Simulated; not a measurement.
# Pt3S4Cs2, a composed functional: a self-consistent calculation at fixed positions

Program: an electronic-structure code (development build), plane waves with its own PAW datasets. The cell matches entry 1537353 of the Crystallography Open Database, at 0.982 times its volume per atom.

## Input

Lengths are in Å, energies in eV and positions fractional. Keys for the starting density, mixing and convergence are left out.

```yaml
crystal:
  lattice:
    - [-5.396482, 0.0, 3.175278]
    - [5.396482, 0.0, 3.175278]
    - [0.0, 6.758025, 3.175278]
  atoms:
    - { symbol: Pt, position: [0.0, 0.0, 0.0] }
    - { symbol: S, position: [0.719, 0.049, 0.232] }
    - { symbol: S, position: [0.281, 0.951, 0.768] }
    - { symbol: S, position: [0.951, 0.281, 0.768] }
    - { symbol: S, position: [0.049, 0.719, 0.232] }
    - { symbol: Pt, position: [0.0, 0.5, 0.0] }
    - { symbol: Pt, position: [0.5, 0.0, 0.0] }
    - { symbol: Cs, position: [0.658, 0.658, 0.684] }
    - { symbol: Cs, position: [0.342, 0.342, 0.316] }
kpoints:
  mp_grid: { grid: [4, 4, 3], shift: [0.0, 0.0, 0.5] }
magnetization:
  spin_polarized: false
scf:
  occupations: { method: gaussian, width: 0.0239 }
  lower_state_search: "off"
hamiltonian:
  pseudopotentials: { kind: paw }
  xc: { exchange: r2scan, correlation: pbe }
basis:
  ecutwfc: 500
```

## Result

- Free energy: -52606.9217 eV per cell, -5845.2135 eV per atom (its zero depends on the PAW datasets)
- Energy extrapolated to zero smearing: -52606.9217 eV per cell
- Valence electrons: 96
- k-points at the start of the run: 17
- Spin: not polarised

Electrons near each atom are the smooth valence density's integral over a sphere (radii in Å: Pt 1.40, S 1.32, Cs 1.40). The spheres may overlap, only waves up to 11 Å⁻¹ are summed, and the values aren't ionic charges.

| Atom | Electrons |
|---|---|
| Pt 1 | 17.17 |
| S 2 | 5.48 |
| S 3 | 5.48 |
| S 4 | 5.48 |
| S 5 | 5.48 |
| Pt 6 | 17.06 |
| Pt 7 | 17.06 |
| Cs 8 | 6.70 |
| Cs 9 | 6.70 |

Long-wave Fourier components of the smooth valence density, as its integral over the cell times exp(-iG·r), in electrons:

| h k l | d, Å | Re | Im |
|---|---|---|---|
| 0 0 1 | 6.758 | 45.2 | 0.00 |
| 1 -1 0 | 5.396 | -12.1 | 0.00 |
| 0 1 0 | 5.073 | 15.4 | 0.00 |
| 0 1 1 | 5.073 | 15.4 | 0.00 |
| 1 0 0 | 5.073 | 15.4 | 0.00 |
| 1 0 1 | 5.073 | 15.4 | 0.00 |
| 1 -1 1 | 4.217 | -18.4 | 0.00 |
| 1 -1 -1 | 4.217 | -18.4 | 0.00 |
| 0 1 2 | 3.478 | 15.9 | 0.00 |
| 0 1 -1 | 3.478 | 15.9 | 0.00 |
| 1 0 2 | 3.478 | 15.9 | 0.00 |
| 1 0 -1 | 3.478 | 15.9 | 0.00 |
| 0 0 2 | 3.379 | 18.9 | 0.00 |
| 1 1 1 | 3.175 | 6.48 | 0.00 |

This state isn't known to be the ground state.
